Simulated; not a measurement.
# Ba4Sn2Zn10, a composed functional: a self-consistent calculation at fixed positions

Program: an electronic-structure code (development build), plane waves with its own PAW datasets. The cell is a known structure type with other elements put in, then strained and with its atoms displaced. It was generated, and needn't be a real material.

## Input

Lengths are in Å, energies in eV and positions fractional. Keys for the starting density, mixing and convergence are left out.

```yaml
crystal:
  lattice:
    - [4.619492, 0.007343, -0.083693]
    - [2.296122, -8.269366, 0.114178]
    - [0.170531, 0.171353, -9.411233]
  atoms:
    - { symbol: Ba, position: [0.763053, 0.400562, 0.747596] }
    - { symbol: Ba, position: [0.16198, 0.6131, 0.252154] }
    - { symbol: Ba, position: [0.00832, 0.990476, 0.993022] }
    - { symbol: Ba, position: [0.009583, 0.016044, 0.521204] }
    - { symbol: Sn, position: [0.459741, 0.070627, 0.766879] }
    - { symbol: Sn, position: [0.605198, 0.878652, 0.242857] }
    - { symbol: Zn, position: [0.184433, 0.622763, 0.88329] }
    - { symbol: Zn, position: [0.826692, 0.357258, 0.379688] }
    - { symbol: Zn, position: [0.825781, 0.403433, 0.106965] }
    - { symbol: Zn, position: [0.177472, 0.614455, 0.626269] }
    - { symbol: Zn, position: [0.349805, 0.29874, 0.982412] }
    - { symbol: Zn, position: [0.638422, 0.682544, 0.498614] }
    - { symbol: Zn, position: [0.672472, 0.700227, 0.020393] }
    - { symbol: Zn, position: [0.342747, 0.323752, 0.508746] }
    - { symbol: Zn, position: [0.625287, 0.785232, 0.759249] }
    - { symbol: Zn, position: [0.378043, 0.215926, 0.258861] }
kpoints:
  mp_grid: { grid: [4, 2, 2], shift: [0.0, 0.5, 0.0] }
magnetization:
  spin_polarized: false
scf:
  occupations: { method: gaussian, width: 0.2758 }
  lower_state_search: "off"
hamiltonian:
  pseudopotentials: { kind: paw }
  xc: { exchange: b88, correlation: pbe }
basis:
  ecutwfc: 420
```

## Result

- Free energy: -69266.1555 eV per cell, -4329.1347 eV per atom (its zero depends on the PAW datasets)
- Energy extrapolated to zero smearing: -69265.9727 eV per cell
- Valence electrons: 188
- k-points at the start of the run: 8
- Spin: not polarised

Electrons near each atom are the smooth valence density's integral over a sphere (radii in Å: Ba 1.40, Sn 1.40, Zn 1.40). The spheres may overlap, only waves up to 11 Å⁻¹ are summed, and the values aren't ionic charges.

| Atom | Electrons |
|---|---|
| Ba 1 | 7.51 |
| Ba 2 | 7.51 |
| Ba 3 | 7.46 |
| Ba 4 | 7.43 |
| Sn 5 | 12.52 |
| Sn 6 | 12.44 |
| Zn 7 | 11.28 |
| Zn 8 | 11.27 |
| Zn 9 | 11.24 |
| Zn 10 | 11.33 |
| Zn 11 | 11.23 |
| Zn 12 | 11.22 |
| Zn 13 | 11.43 |
| Zn 14 | 11.30 |
| Zn 15 | 11.43 |
| Zn 16 | 11.20 |

Long-wave Fourier components of the smooth valence density, as its integral over the cell times exp(-iG·r), in electrons:

| h k l | d, Å | Re | Im |
|---|---|---|---|
| 0 0 1 | 9.402 | 2.81 | 2.67 |
| 0 1 0 | 8.269 | -20.3 | 3.82 |
| 0 1 -1 | 6.326 | 17.6 | 1.82 |
| 0 1 1 | 6.098 | -12.6 | 6.05 |
| 0 0 2 | 4.701 | 1.60 | 1.43 |
| 1 0 0 | 4.450 | -22.8 | 3.87 |
| 1 1 0 | 4.445 | -33.2 | 1.54 |
| 0 1 -2 | 4.153 | -24.9 | -7.84 |
| 0 2 0 | 4.134 | -22.9 | 1.35 |
| 1 0 1 | 4.093 | 11.5 | -1.41 |
| 1 1 1 | 4.057 | -15.6 | 4.23 |
| 0 1 2 | 4.023 | -12.4 | -0.71 |
| 1 1 -1 | 3.980 | 3.70 | -2.66 |
| 1 0 -1 | 3.954 | -11.2 | 5.68 |

This state isn't known to be the ground state.
